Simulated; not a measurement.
# BaF6Cr, r2SCAN: a self-consistent calculation at fixed positions

Program: an electronic-structure code (development build), plane waves with its own PAW datasets. The cell is disordered. It was generated, and needn't be a real material.

## Input

Lengths are in Å, energies in eV and positions fractional. Keys for the starting density, mixing and convergence are left out.

```yaml
crystal:
  lattice:
    - [5.181095, 0.000125, -0.606277]
    - [-0.13081, 5.075861, -0.299511]
    - [-0.27459, 0.025776, 4.621653]
  atoms:
    - { symbol: Ba, position: [0.791345, 0.115707, 0.034984] }
    - { symbol: F, position: [0.067647, 0.513899, 0.774706] }
    - { symbol: F, position: [0.386771, 0.67088, 0.868829] }
    - { symbol: F, position: [0.441146, 0.897004, 0.513083] }
    - { symbol: F, position: [0.109057, 0.994895, 0.593463] }
    - { symbol: F, position: [0.173957, 0.687622, 0.13829] }
    - { symbol: F, position: [0.551384, 0.67564, 0.244445] }
    - { symbol: Cr, position: [0.356501, 0.352882, 0.470576] }
kpoints:
  mp_grid: { grid: [4, 4, 4], shift: [0.0, 0.5, 0.0] }
magnetization:
  spin_polarized: false
scf:
  occupations: { method: fermi_dirac }
  lower_state_search: "off"
hamiltonian:
  pseudopotentials: { kind: paw }
  xc: r2scan
basis:
  ecutwfc: 500
```

## Result

- Free energy: -14193.2455 eV per cell, -1774.1557 eV per atom (its zero depends on the PAW datasets)
- Energy extrapolated to zero smearing: -14193.1131 eV per cell
- Valence electrons: 66
- k-points at the start of the run: 32
- Spin: not polarised

Electrons near each atom are the smooth valence density's integral over a sphere (radii in Å: Ba 1.40, F 0.96, Cr 1.40). The spheres may overlap, only waves up to 11 Å⁻¹ are summed, and the values aren't ionic charges.

| Atom | Electrons |
|---|---|
| Ba 1 | 7.25 |
| F 2 | 6.62 |
| F 3 | 6.62 |
| F 4 | 6.62 |
| F 5 | 6.64 |
| F 6 | 6.64 |
| F 7 | 6.63 |
| Cr 8 | 12.54 |

Long-wave Fourier components of the smooth valence density, as its integral over the cell times exp(-iG·r), in electrons:

| h k l | d, Å | Re | Im |
|---|---|---|---|
| 1 0 0 | 5.134 | -8.52 | -19.9 |
| 0 1 0 | 5.078 | -5.54 | 8.67 |
| 0 0 1 | 4.551 | -7.54 | 0.55 |
| 1 0 -1 | 3.749 | 3.58 | 2.79 |
| 1 -1 0 | 3.662 | -1.53 | 12.9 |
| 1 1 0 | 3.560 | 7.64 | 3.14 |
| 0 1 -1 | 3.487 | -7.44 | 8.00 |
| 0 1 1 | 3.299 | -2.19 | 9.17 |
| 1 0 1 | 3.142 | 12.1 | 17.9 |
| 1 1 -1 | 3.054 | 8.46 | 4.55 |
| 1 -1 -1 | 2.980 | -13.9 | 13.4 |
| 1 -1 1 | 2.741 | -12.8 | 2.79 |
| 1 1 1 | 2.607 | 8.98 | -0.62 |
| 2 0 0 | 2.567 | 5.85 | 1.77 |

This state isn't known to be the ground state.
